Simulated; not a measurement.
# F4Al2Nb2, r2SCAN +U: a self-consistent calculation at fixed positions

Program: an electronic-structure code (development build), plane waves with its own PAW datasets. The cell is a known structure type with other elements put in, then strained and with its atoms displaced. It was generated, and needn't be a real material.

## Input

Lengths are in Å, energies in eV and positions fractional. Keys for the starting density, mixing and convergence are left out.

```yaml
crystal:
  lattice:
    - [-0.027035, 3.565684, 3.546488]
    - [3.513345, 0.080072, 3.439381]
    - [3.576172, 3.521404, 0.017245]
  atoms:
    - { symbol: F, position: [0.165967, 0.089679, 0.136169], spin: 0.0 }
    - { symbol: F, position: [0.638259, 0.134067, 0.124653], spin: 0.0 }
    - { symbol: F, position: [0.133709, 0.150862, 0.637554], spin: 0.0 }
    - { symbol: F, position: [0.126655, 0.610789, 0.152381], spin: 0.0 }
    - { symbol: Al, position: [0.998763, 0.00629, 0.002974], spin: 0.0 }
    - { symbol: Al, position: [0.233127, 0.274434, 0.237133], spin: 0.0 }
    - { symbol: Nb, position: [0.480906, 0.503652, 0.491658], spin: 1.0 }
    - { symbol: Nb, position: [0.754124, 0.715969, 0.770337], spin: -1.0 }
kpoints:
  mp_grid: { grid: [4, 5, 5], shift: [0.0, 0.0, 0.0] }
magnetization:
  spin_polarized: true
scf:
  occupations: { method: tetrahedron }
hamiltonian:
  pseudopotentials: { kind: paw }
  xc: r2scan
  hubbard:
    projectors: all-electron-ortho-atomic
    sites:
      - { species: Nb, l: d, u_eff: 3.78 }
      - { species: F, l: p, u_eff: 0.0 }
    v: [{ species: [Nb, F], l: [d, p], v: 0.68, r_cut: 3.141 }]
basis:
  ecutwfc: 500
```

## Result

- Free energy: -13428.1960 eV per cell, -1678.5245 eV per atom (its zero depends on the PAW datasets)
- Valence electrons: 60
- k-points at the start of the run: 51
- Spin: collinear
- Total spin moment of the cell: about 0.0 μB

Electrons near each atom are the smooth valence density's integral over a sphere (radii in Å: F 0.96, Al 1.40, Nb 1.40). The spheres may overlap, only waves up to 11 Å⁻¹ are summed, and the values aren't ionic charges. The spin moments are the program's own, from other spheres that don't overlap.

| Atom | Electrons | Spin moment, μB |
|---|---|---|
| F 1 | 7.07 | -0.01 |
| F 2 | 7.02 | 0.00 |
| F 3 | 7.04 | 0.00 |
| F 4 | 7.13 | 0.00 |
| Al 5 | 8.96 | -0.01 |
| Al 6 | 9.41 | 0.00 |
| Nb 7 | 11.75 | 2.60 |
| Nb 8 | 11.77 | -2.65 |

Long-wave Fourier components of the smooth valence density, as its integral over the cell times exp(-iG·r), in electrons:

| h k l | d, Å | Re | Im |
|---|---|---|---|
| 1 0 0 | 4.128 | -0.28 | -2.22 |
| 1 1 1 | 4.086 | 2.41 | -2.89 |
| 0 0 1 | 4.057 | 0.95 | -1.51 |
| 0 1 0 | 3.962 | -2.15 | -0.72 |
| 0 1 1 | 3.557 | 2.44 | -0.55 |
| 1 0 1 | 3.502 | -1.65 | 2.78 |
| 1 1 0 | 3.482 | -0.99 | -0.65 |
| 1 0 -1 | 2.521 | 11.4 | 1.12 |
| 2 1 1 | 2.514 | 11.5 | 2.26 |
| 1 1 2 | 2.509 | 11.6 | 1.40 |
| 1 -1 0 | 2.482 | 10.5 | -1.46 |
| 1 2 1 | 2.457 | 10.2 | -1.48 |
| 0 1 -1 | 2.426 | 10.5 | 1.51 |
| 1 -1 -1 | 2.154 | -9.33 | -13.0 |

This state isn't known to be the ground state.
